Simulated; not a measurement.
# Mo4, r2SCAN with spin-orbit coupling: a self-consistent calculation at fixed positions

Program: an electronic-structure code (development build), plane waves with its own PAW datasets. The cell is strained, with displaced atoms. It was generated, and needn't be a real material.

## Input

Lengths are in Å, energies in eV and positions fractional. Keys for the starting density, mixing and convergence are left out.

```yaml
crystal:
  lattice:
    - [-3.156359, 0.018255, 3.19235]
    - [3.248629, 0.032501, 3.284621]
    - [0.007123, 3.203899, 0.025378]
  atoms:
    - { symbol: Mo, position: [0.973149, 0.030125, 0.00988], spin: 2, spin_axis: [0.00222, 0.99997, 0.00792] }
    - { symbol: Mo, position: [0.999641, 0.472406, 0.405408], spin: 2, spin_axis: [0.00222, 0.99997, 0.00792] }
    - { symbol: Mo, position: [0.528772, 0.949661, 0.471222], spin: 2, spin_axis: [0.00222, 0.99997, 0.00792] }
    - { symbol: Mo, position: [0.491856, 0.498258, 0.081956], spin: 2, spin_axis: [0.00222, 0.99997, 0.00792] }
kpoints:
  mp_grid: { grid: [4, 4, 6], shift: [0.5, 0.5, 0.5] }
magnetization:
  noncollinear: true
  spin_orbit: true
scf:
  occupations: { method: fermi_dirac }
hamiltonian:
  pseudopotentials: { kind: paw_fr }
  xc: r2scan
basis:
  ecutwfc: 500
```

## Result

- Free energy: -19845.7263 eV per cell, -4961.4316 eV per atom (its zero depends on the PAW datasets)
- Energy extrapolated to zero smearing: -19845.6739 eV per cell
- Valence electrons: 56
- k-points at the start of the run: 96
- Spin: spinor wavefunctions, with every site's spin moment under 0.01 μB

Electrons near each atom are the smooth valence density's integral over a sphere (radii in Å: Mo 1.40). The spheres may overlap, only waves up to 11 Å⁻¹ are summed, and the values aren't ionic charges.

| Atom | Electrons |
|---|---|
| Mo 1 | 12.88 |
| Mo 2 | 12.98 |
| Mo 3 | 12.86 |
| Mo 4 | 12.96 |

Long-wave Fourier components of the smooth valence density, as its integral over the cell times exp(-iG·r), in electrons:

| h k l | d, Å | Re | Im |
|---|---|---|---|
| 0 1 0 | 4.619 | -0.58 | -0.66 |
| 1 0 0 | 4.489 | 0.04 | 3.18 |
| 1 1 0 | 3.237 | 0.19 | -2.27 |
| 0 0 1 | 3.204 | 0.47 | -10.8 |
| 1 -1 0 | 3.201 | 0.60 | 8.68 |
| 0 1 1 | 2.650 | -0.45 | 3.05 |
| 1 0 1 | 2.618 | 1.79 | -0.05 |
| 0 1 -1 | 2.615 | 0.33 | -7.76 |
| 1 0 -1 | 2.598 | 1.52 | -0.67 |
| 0 2 0 | 2.310 | 20.1 | 3.20 |
| 1 1 1 | 2.295 | 19.3 | 2.64 |
| 1 -1 -1 | 2.269 | 17.3 | -2.04 |
| 1 -1 1 | 2.260 | 19.8 | -0.35 |
| 1 1 -1 | 2.259 | 19.9 | 0.72 |

This state isn't known to be the ground state.
